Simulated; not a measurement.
# Sb2Cd2Br2S4, PBE: a self-consistent calculation at fixed positions

Program: an electronic-structure code (development build), plane waves with its own PAW datasets. The cell is a slab in vacuum. It was generated, and needn't be a real material.

## Input

Lengths are in Å, energies in eV and positions fractional. Keys for the starting density, mixing and convergence are left out.

```yaml
crystal:
  lattice:
    - [6.958358, 0.0, 0.0]
    - [-1.186064, -3.873455, 0.0]
    - [0.0, 0.0, 22.504888]
  atoms:
    - { symbol: Sb, position: [0.594973, 0.35748, 0.071591] }
    - { symbol: Sb, position: [0.425603, 0.734011, 0.22892] }
    - { symbol: Cd, position: [0.003608, 0.022005, 0.372233] }
    - { symbol: Cd, position: [0.008886, 0.026861, 0.141165] }
    - { symbol: Br, position: [0.715315, 0.337074, 0.331731] }
    - { symbol: Br, position: [0.305151, 0.616975, 0.403902] }
    - { symbol: S, position: [0.698653, 0.412682, 0.16492] }
    - { symbol: S, position: [0.301853, 0.568952, 0.113232] }
    - { symbol: S, position: [0.85398, 0.933942, 0.034862] }
    - { symbol: S, position: [0.232671, 0.112623, 0.236126] }
kpoints:
  mp_grid: { grid: [3, 5, 1], shift: [0.0, 0.5, 0.0] }
magnetization:
  spin_polarized: false
scf:
  occupations: { method: fermi_dirac }
  lower_state_search: "off"
hamiltonian:
  pseudopotentials: { kind: paw }
  xc: pbe
basis:
  ecutwfc: 420
```

## Result

- Free energy: -38654.9422 eV per cell, -3865.4942 eV per atom (its zero depends on the PAW datasets)
- Energy extrapolated to zero smearing: -38654.9227 eV per cell
- Valence electrons: 108
- k-points at the start of the run: 8
- Spin: not polarised

Electrons near each atom are the smooth valence density's integral over a sphere (radii in Å: Sb 1.40, Cd 1.40, Br 1.40, S 1.32). The spheres may overlap, only waves up to 11 Å⁻¹ are summed, and the values aren't ionic charges.

| Atom | Electrons |
|---|---|
| Sb 1 | 13.12 |
| Sb 2 | 13.01 |
| Cd 3 | 18.41 |
| Cd 4 | 18.62 |
| Br 5 | 5.98 |
| Br 6 | 5.96 |
| S 7 | 5.45 |
| S 8 | 5.25 |
| S 9 | 5.16 |
| S 10 | 5.47 |

Long-wave Fourier components of the smooth valence density, as the integral over the cell of the density times exp(-iG·r), in electrons:

| h k l | d, Å | Re | Im |
|---|---|---|---|
| 0 0 1 | 22.505 | 18.8 | -76.7 |
| 0 0 2 | 11.252 | -12.8 | -16.7 |
| 0 0 3 | 7.502 | -2.61 | -30.1 |
| 1 0 0 | 6.653 | 10.8 | -0.77 |
| 1 0 1 | 6.380 | -13.8 | 2.20 |
| 1 0 -1 | 6.380 | -3.94 | 16.8 |
| 1 0 2 | 5.727 | 6.79 | 20.6 |
| 1 0 -2 | 5.727 | -1.26 | 0.52 |
| 0 0 4 | 5.626 | -31.8 | -0.81 |
| 1 0 3 | 4.978 | 11.1 | -7.53 |
| 1 0 -3 | 4.978 | -6.56 | 27.4 |
| 0 0 5 | 4.501 | 9.69 | 11.9 |
| 1 0 4 | 4.296 | -16.4 | 3.04 |
| 1 0 -4 | 4.296 | -46.9 | -9.98 |

This state isn't known to be the ground state.
